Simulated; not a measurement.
# Au8K4, r2SCAN: a self-consistent calculation at fixed positions

Program: an electronic-structure code (development build), plane waves with its own PAW datasets. The cell is strained, with displaced atoms. It was generated, and needn't be a real material.

## Input

Lengths are in Å, energies in eV and positions fractional. Keys for the starting density, mixing and convergence are left out.

```yaml
crystal:
  lattice:
    - [2.724559, 4.801266, -0.046062]
    - [-2.981798, 4.949783, 0.137311]
    - [-0.319296, 0.091734, 9.989411]
  atoms:
    - { symbol: Au, position: [0.170345, 0.157464, 0.244028] }
    - { symbol: Au, position: [0.846836, 0.326208, 0.755746] }
    - { symbol: Au, position: [0.654495, 0.156952, 0.250023] }
    - { symbol: Au, position: [0.839215, 0.840836, 0.746671] }
    - { symbol: Au, position: [0.17804, 0.634394, 0.253539] }
    - { symbol: Au, position: [0.338258, 0.845971, 0.752038] }
    - { symbol: Au, position: [0.965724, 0.006694, 0.005642] }
    - { symbol: Au, position: [0.012929, 0.978454, 0.496627] }
    - { symbol: K, position: [0.333368, 0.327799, 0.959799] }
    - { symbol: K, position: [0.645886, 0.682993, 0.43401] }
    - { symbol: K, position: [0.306579, 0.318774, 0.561477] }
    - { symbol: K, position: [0.661891, 0.659669, 0.05268] }
kpoints:
  mp_grid: { grid: [4, 4, 2], shift: [0.5, 0.0, 0.0] }
magnetization:
  spin_polarized: false
scf:
  occupations: { method: gaussian, width: 0.0396 }
  lower_state_search: "off"
hamiltonian:
  pseudopotentials: { kind: paw }
  xc: r2scan
basis:
  ecutwfc: 500
```

## Result

- Free energy: -111481.3713 eV per cell, -9290.1143 eV per atom (its zero depends on the PAW datasets)
- Energy extrapolated to zero smearing: -111481.3695 eV per cell
- Valence electrons: 188
- k-points at the start of the run: 16
- Spin: not polarised

Electrons near each atom are the smooth valence density's integral over a sphere (radii in Å: Au 1.40, K 1.40). The spheres may overlap, only waves up to 11 Å⁻¹ are summed, and the values aren't ionic charges.

| Atom | Electrons |
|---|---|
| Au 1 | 17.86 |
| Au 2 | 17.81 |
| Au 3 | 17.88 |
| Au 4 | 17.83 |
| Au 5 | 17.83 |
| Au 6 | 17.84 |
| Au 7 | 17.84 |
| Au 8 | 17.83 |
| K 9 | 7.90 |
| K 10 | 7.89 |
| K 11 | 7.89 |
| K 12 | 7.88 |

Long-wave Fourier components of the smooth valence density, as its integral over the cell times exp(-iG·r), in electrons:

| h k l | d, Å | Re | Im |
|---|---|---|---|
| 0 0 1 | 9.973 | 1.37 | -1.86 |
| 0 1 0 | 5.028 | 36.0 | -1.06 |
| 0 0 2 | 4.987 | -42.0 | -0.68 |
| 1 1 0 | 4.870 | 27.8 | 3.15 |
| 1 0 0 | 4.808 | 31.8 | -1.11 |
| 0 1 1 | 4.611 | -19.0 | -1.64 |
| 1 0 -1 | 4.410 | 18.2 | 1.40 |
| 1 1 1 | 4.404 | 21.8 | 1.79 |
| 0 1 -1 | 4.378 | 16.7 | -7.04 |
| 1 1 -1 | 4.349 | -19.9 | -0.17 |
| 1 0 1 | 4.255 | -19.5 | 8.46 |
| 0 1 2 | 3.660 | 1.69 | 1.00 |
| 1 0 -2 | 3.543 | 7.24 | 3.52 |
| 1 1 2 | 3.512 | 8.82 | 3.75 |

This state isn't known to be the ground state.
